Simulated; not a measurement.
# P4U2, PBE +U: a self-consistent calculation at fixed positions

Program: an electronic-structure code (development build), plane waves with its own PAW datasets. The cell matches entry 9008338 of the Crystallography Open Database, at 1.025 times its volume per atom.

## Input

Lengths are in Å, energies in eV and positions fractional. Keys for the starting density, mixing and convergence are left out.

```yaml
crystal:
  lattice:
    - [3.84140348, 0.0, 0.0]
    - [0.0, 3.84140348, 0.0]
    - [0.0, 0.0, 7.82799386]
  atoms:
    - { symbol: P, position: [0.0, 0.0, 0.0] }
    - { symbol: P, position: [0.5, 0.5, 0.0] }
    - { symbol: P, position: [0.5, 0.0, 0.635] }
    - { symbol: P, position: [0.0, 0.5, 0.365] }
    - { symbol: U, position: [0.5, 0.0, 0.28] }
    - { symbol: U, position: [0.0, 0.5, 0.72] }
kpoints:
  mp_grid: { grid: [5, 5, 3], shift: [0.0, 0.0, 0.5] }
magnetization:
  spin_polarized: true
scf:
  occupations: { method: fermi_dirac }
hamiltonian:
  pseudopotentials: { kind: paw }
  xc: pbe
  hubbard:
    projectors: all-electron-ortho-atomic
    sites: [{ species: U, l: f, u: 7.27, j: 0.88 }]
basis:
  ecutwfc: 420
```

## Result

- Free energy: -31203.7421 eV per cell, -5200.6237 eV per atom (its zero depends on the PAW datasets)
- Energy extrapolated to zero smearing: -31203.6872 eV per cell
- Valence electrons: 48
- k-points at the start of the run: 38 (the crystal's symmetry wasn't imposed)
- Spin: collinear
- Total spin moment of the cell: about 4.5 μB

Electrons near each atom are the smooth valence density's integral over a sphere (radii in Å: P 1.39, U 1.40). The spheres may overlap, only waves up to 11 Å⁻¹ are summed, and the values aren't ionic charges. The spin moments are the program's own, from other spheres that don't overlap.

| Atom | Electrons | Spin moment, μB |
|---|---|---|
| P 1 | 4.47 | -0.13 |
| P 2 | 4.49 | -0.07 |
| P 3 | 4.67 | -0.24 |
| P 4 | 4.67 | -0.24 |
| U 5 | 11.10 | 2.42 |
| U 6 | 11.10 | 2.42 |

Long-wave Fourier components of the smooth valence density, as the integral over the cell of the density times exp(-iG·r), in electrons:

| h k l | d, Å | Re | Im |
|---|---|---|---|
| 0 0 1 | 7.828 | -1.65 | 0.00 |
| 0 0 2 | 3.914 | -9.98 | 0.00 |
| 0 1 0 | 3.841 | -0.04 | 0.00 |
| 1 0 0 | 3.841 | -0.04 | 0.00 |
| 0 1 1 | 3.449 | 0.01 | -9.85 |
| 0 1 -1 | 3.449 | 0.01 | 9.85 |
| 1 0 1 | 3.449 | 0.01 | 9.85 |
| 1 0 -1 | 3.449 | 0.01 | -9.85 |
| 0 1 2 | 2.742 | 0.00 | 0.60 |
| 0 1 -2 | 2.742 | 0.00 | -0.60 |
| 1 0 2 | 2.742 | 0.00 | -0.60 |
| 1 0 -2 | 2.742 | 0.00 | 0.60 |
| 1 1 0 | 2.716 | -9.35 | 0.00 |
| 1 -1 0 | 2.716 | -9.35 | 0.00 |

This state isn't known to be the ground state. An open f shell has many self-consistent states, and a run often ends in a higher one.
